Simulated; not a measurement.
# Cu2AlZr, PBE0: a self-consistent calculation at fixed positions

Program: an electronic-structure code (development build), plane waves with its own PAW datasets. The cell is a known structure type with other elements put in, at an estimated volume. It was generated, and needn't be a real material.

## Input

Lengths are in Å, energies in eV and positions fractional. Keys for the starting density, mixing and convergence are left out.

```yaml
crystal:
  lattice:
    - [0.0, 3.00448379, 3.00448379]
    - [3.00448379, 0.0, 3.00448379]
    - [3.00448379, 3.00448379, 0.0]
  atoms:
    - { symbol: Cu, position: [0.25, 0.25, 0.25], spin: 1.0 }
    - { symbol: Cu, position: [0.75, 0.75, 0.75], spin: 1.0 }
    - { symbol: Al, position: [0.0, 0.0, 0.0] }
    - { symbol: Zr, position: [0.5, 0.5, 0.5] }
kpoints:
  mp_grid: { grid: [3, 3, 3], shift: [0, 0, 0] }
magnetization:
  spin_polarized: true
scf:
  occupations: { method: fermi_dirac }
  lower_state_search: full
hamiltonian:
  pseudopotentials: { kind: paw }
  xc: pbe0
basis:
  ecutwfc: 420
```

## Result

The hybrid ran on the mesh above. Its free energy and density were then corrected to a 5×5×5 mesh, by adding the change that a PBE run showed between the two meshes.

- Free energy: -17973.5687 eV per cell, -4493.3922 eV per atom (its zero depends on the PAW datasets)
- Valence electrons: 53
- Spin: collinear
- Total spin moment of the cell: about 0.3 μB

Electrons near each atom are the smooth valence density's integral over a sphere (radii in Å: Cu 1.40, Al 1.40, Zr 1.40). The spheres may overlap, only waves up to 11 Å⁻¹ are summed, and the values aren't ionic charges. The spin moments are the program's own, from other spheres that don't overlap.

| Atom | Electrons | Spin moment, μB |
|---|---|---|
| Cu 1 | 19.08 | 0.05 |
| Cu 2 | 19.08 | 0.05 |
| Al 3 | 2.53 | 0.01 |
| Zr 4 | 10.38 | 0.09 |

Long-wave Fourier components of the smooth valence density, as its integral over the cell times exp(-iG·r), in electrons:

| h k l | d, Å | Re | Im |
|---|---|---|---|
| 1 1 1 | 3.469 | -6.00 | 0.00 |
| 0 1 0 | 3.469 | -6.01 | 0.00 |
| 1 0 0 | 3.469 | -6.01 | 0.00 |
| 0 0 1 | 3.469 | -6.00 | 0.00 |
| 0 1 1 | 3.005 | -22.8 | 0.00 |
| 1 0 1 | 3.005 | -22.8 | 0.00 |
| 1 1 0 | 3.005 | -22.8 | 0.00 |
| 1 1 2 | 2.124 | 27.2 | 0.00 |
| 1 2 1 | 2.124 | 27.2 | 0.00 |
| 1 -1 0 | 2.124 | 27.2 | 0.00 |
| 2 1 1 | 2.124 | 27.2 | 0.00 |
| 0 1 -1 | 2.124 | 27.2 | 0.00 |
| 1 0 -1 | 2.124 | 27.2 | 0.00 |
| 1 2 0 | 1.812 | -2.72 | 0.00 |

This state isn't known to be the ground state.
